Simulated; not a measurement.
# Sr2Ti2O6, r2SCAN +U: a self-consistent calculation at fixed positions

Program: an electronic-structure code (development build), plane waves with its own PAW datasets. The cell matches entry 1512124 of the Crystallography Open Database, at 1.002 times its volume per atom.

## Input

Lengths are in Å, energies in eV and positions fractional. Keys for the starting density, mixing and convergence are left out.

```yaml
crystal:
  lattice:
    - [7.8029156, 0.0, 0.0]
    - [0.0, 3.9014578, 0.0]
    - [0.0, 0.0, 3.9014578]
  atoms:
    - { symbol: Sr, position: [0.25, 0.5, 0.5] }
    - { symbol: Sr, position: [0.75, 0.5, 0.5] }
    - { symbol: Ti, position: [0.0, 0.0, 0.0] }
    - { symbol: Ti, position: [0.5, 0.0, 0.0] }
    - { symbol: O, position: [0.25, 0.0, 0.0] }
    - { symbol: O, position: [0.75, 0.0, 0.0] }
    - { symbol: O, position: [0.0, 0.5, 0.0] }
    - { symbol: O, position: [0.5, 0.5, 0.0] }
    - { symbol: O, position: [0.0, 0.0, 0.5] }
    - { symbol: O, position: [0.5, 0.0, 0.5] }
kpoints:
  mp_grid: { grid: [3, 5, 5], shift: [0.0, 0.5, 0.5] }
magnetization:
  spin_polarized: true
scf:
  occupations: { method: fermi_dirac }
hamiltonian:
  pseudopotentials: { kind: paw }
  xc: r2scan
  hubbard:
    projectors: all-electron-ortho-atomic
    sites: [{ species: Ti, l: d, u_eff: 3.5 }]
total_charge: 1
basis:
  ecutwfc: 500
```

## Result

- Free energy: -15553.0908 eV per cell, -1555.3091 eV per atom (its zero depends on the PAW datasets)
- Energy extrapolated to zero smearing: -15553.0246 eV per cell
- Valence electrons: 79
- k-points at the start of the run: 12
- Spin: collinear
- Total spin moment of the cell: about 0.7 μB

Electrons near each atom are the smooth valence density's integral over a sphere (radii in Å: Sr 1.40, Ti 1.40, O 0.95). The spheres may overlap, only waves up to 11 Å⁻¹ are summed, and the values aren't ionic charges. The spin moments are the program's own, from other spheres that don't overlap.

| Atom | Electrons | Spin moment, μB |
|---|---|---|
| Sr 1 | 8.01 | 0.00 |
| Sr 2 | 8.01 | 0.00 |
| Ti 3 | 11.87 | -0.03 |
| Ti 4 | 11.87 | -0.03 |
| O 5 | 5.73 | 0.12 |
| O 6 | 5.73 | 0.12 |
| O 7 | 5.73 | 0.12 |
| O 8 | 5.73 | 0.12 |
| O 9 | 5.73 | 0.12 |
| O 10 | 5.73 | 0.12 |

Long-wave Fourier components of the smooth valence density, as its integral over the cell times exp(-iG·r), in electrons:

| h k l | d, Å | Re | Im |
|---|---|---|---|
| 0 0 1 | 3.901 | 15.0 | 0.00 |
| 0 1 0 | 3.901 | 15.0 | 0.00 |
| 2 0 0 | 3.901 | 15.0 | 0.00 |
| 0 1 1 | 2.759 | 13.0 | 0.00 |
| 0 1 -1 | 2.759 | 13.0 | 0.00 |
| 2 0 1 | 2.759 | 13.0 | 0.00 |
| 2 0 -1 | 2.759 | 13.0 | 0.00 |
| 2 1 0 | 2.759 | 13.0 | 0.00 |
| 2 -1 0 | 2.759 | 13.0 | 0.00 |
| 2 1 1 | 2.252 | -16.4 | 0.00 |
| 2 1 -1 | 2.252 | -16.4 | 0.00 |
| 2 -1 1 | 2.252 | -16.4 | 0.00 |
| 2 -1 -1 | 2.252 | -16.4 | 0.00 |
| 0 0 2 | 1.951 | 31.1 | 0.00 |

This state isn't known to be the ground state.
